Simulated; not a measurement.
# Mg2In2, HSE06: a self-consistent calculation at fixed positions

Program: an electronic-structure code (development build), plane waves with its own PAW datasets. The cell is a known structure type with other elements put in, at an estimated volume, with no exact symmetry. It was generated, and needn't be a real material.

## Input

Lengths are in Å, energies in eV and positions fractional. Keys for the starting density, mixing and convergence are left out.

```yaml
crystal:
  lattice:
    - [4.49278387, -0.00919588, 0.13271447]
    - [-0.00919588, 4.71468198, 0.07244982]
    - [0.12726664, 0.06947547, 4.35440251]
  atoms:
    - { symbol: Mg, position: [0.894194, 0.500677, 0.467051] }
    - { symbol: Mg, position: [0.585585, 0.992962, 0.523078] }
    - { symbol: In, position: [0.015109, 0.994082, 0.075045] }
    - { symbol: In, position: [0.602285, 0.423294, 0.014096] }
kpoints:
  mp_grid: { grid: [2, 2, 3], shift: [0, 0, 0] }
magnetization:
  spin_polarized: false
scf:
  occupations: { method: cold, width: 0.0412 }
hamiltonian:
  pseudopotentials: { kind: paw }
  xc: hse06
basis:
  ecutwfc: 420
```

## Result

The hybrid ran on the mesh above. Its free energy and density were then corrected to a 4×4×4 mesh, by adding the change that a PBE run showed between the two meshes.

- Free energy: -15050.2888 eV per cell, -3762.5722 eV per atom (its zero depends on the PAW datasets)
- Valence electrons: 46
- k-points at the start of the run: 8
- Spin: not polarised

Electrons near each atom are the smooth valence density's integral over a sphere (radii in Å: Mg 1.40, In 1.40). The spheres may overlap, only waves up to 11 Å⁻¹ are summed, and the values aren't ionic charges.

| Atom | Electrons |
|---|---|
| Mg 1 | 9.16 |
| Mg 2 | 8.99 |
| In 3 | 11.53 |
| In 4 | 11.63 |

Long-wave Fourier components of the smooth valence density, as the integral over the cell of the density times exp(-iG·r), in electrons:

| h k l | d, Å | Re | Im |
|---|---|---|---|
| 0 1 0 | 4.713 | 1.13 | -3.95 |
| 1 0 0 | 4.487 | 1.32 | 14.4 |
| 0 0 1 | 4.347 | 2.34 | -5.82 |
| 1 -1 0 | 3.259 | -0.29 | -8.95 |
| 0 1 1 | 3.247 | -0.24 | -4.27 |
| 1 1 0 | 3.241 | 3.93 | -2.79 |
| 1 0 1 | 3.218 | 1.81 | -9.19 |
| 0 1 -1 | 3.146 | 0.19 | -3.25 |
| 1 0 -1 | 3.034 | 0.77 | 0.89 |
| 1 1 1 | 2.682 | 22.1 | -4.00 |
| 1 -1 1 | 2.634 | 16.9 | -9.26 |
| 1 -1 -1 | 2.582 | 21.2 | -3.24 |
| 1 1 -1 | 2.522 | 24.0 | 2.69 |
| 0 2 0 | 2.356 | 21.7 | 5.74 |

This state isn't known to be the ground state.
